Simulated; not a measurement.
# Ba3RbZn2N4, PBE: a self-consistent calculation at fixed positions

Program: an electronic-structure code (development build), plane waves with its own PAW datasets. The cell is a crystal's, with a point defect. It was generated, and needn't be a real material.

## Input

Lengths are in Å, energies in eV and positions fractional. Keys for the starting density, mixing and convergence are left out.

```yaml
crystal:
  lattice:
    - [-0.117038, 8.57213, -0.17766]
    - [4.241842, -0.058519, 0.033389]
    - [2.03917, 2.253426, -6.678684]
  atoms:
    - { symbol: Ba, position: [0.168633, 0.33837, 0.305445] }
    - { symbol: Rb, position: [0.673289, 0.338682, 0.307631] }
    - { symbol: Ba, position: [0.331254, 0.655652, 0.687611] }
    - { symbol: Ba, position: [0.829591, 0.619769, 0.69448] }
    - { symbol: Zn, position: [0.991232, 0.987257, 0.991533] }
    - { symbol: Zn, position: [0.498147, 0.017582, 0.001952] }
    - { symbol: "N", position: [0.052185, 0.138466, 0.71991] }
    - { symbol: "N", position: [0.577384, 0.161951, 0.707633] }
    - { symbol: "N", position: [0.424384, 0.844087, 0.277548] }
    - { symbol: "N", position: [0.917309, 0.909188, 0.284459] }
kpoints:
  mp_grid: { grid: [3, 5, 3], shift: [0.5, 0.5, 0.5] }
magnetization:
  spin_polarized: false
scf:
  occupations: { method: fermi_dirac }
  lower_state_search: "off"
hamiltonian:
  pseudopotentials: { kind: paw }
  xc: pbe
basis:
  ecutwfc: 420
```

## Result

- Free energy: -29291.3982 eV per cell, -2929.1398 eV per atom (its zero depends on the PAW datasets)
- Energy extrapolated to zero smearing: -29291.2993 eV per cell
- Valence electrons: 83
- k-points at the start of the run: 23
- Spin: not polarised

Electrons near each atom are the smooth valence density's integral over a sphere (radii in Å: Ba 1.40, Rb 1.40, Zn 1.40, N 1.02). The spheres may overlap, only waves up to 11 Å⁻¹ are summed, and the values aren't ionic charges.

| Atom | Electrons |
|---|---|
| Ba 1 | 7.38 |
| Rb 2 | 7.52 |
| Ba 3 | 7.37 |
| Ba 4 | 7.38 |
| Zn 5 | 11.78 |
| Zn 6 | 11.75 |
| N 7 | 4.70 |
| N 8 | 4.59 |
| N 9 | 4.65 |
| N 10 | 4.57 |

Long-wave Fourier components of the smooth valence density, as its integral over the cell times exp(-iG·r), in electrons:

| h k l | d, Å | Re | Im |
|---|---|---|---|
| 1 0 0 | 8.055 | 0.52 | 1.20 |
| 0 0 1 | 6.646 | 6.90 | 0.49 |
| 1 0 1 | 6.290 | -0.57 | 1.15 |
| 1 0 -1 | 4.436 | 0.53 | -1.05 |
| 2 0 1 | 4.126 | 17.1 | 3.15 |
| 0 1 0 | 4.057 | 17.6 | -2.67 |
| 2 0 0 | 4.027 | 18.1 | 2.04 |
| 0 1 1 | 4.022 | 17.6 | -0.98 |
| 1 -1 0 | 3.819 | -0.78 | -0.34 |
| 1 1 1 | 3.725 | -0.95 | 2.23 |
| 1 0 2 | 3.526 | -0.85 | 1.09 |
| 1 -1 -1 | 3.484 | -0.96 | -1.11 |
| 1 1 0 | 3.455 | 3.29 | 0.71 |
| 0 0 2 | 3.323 | -9.45 | 0.51 |

This state isn't known to be the ground state.
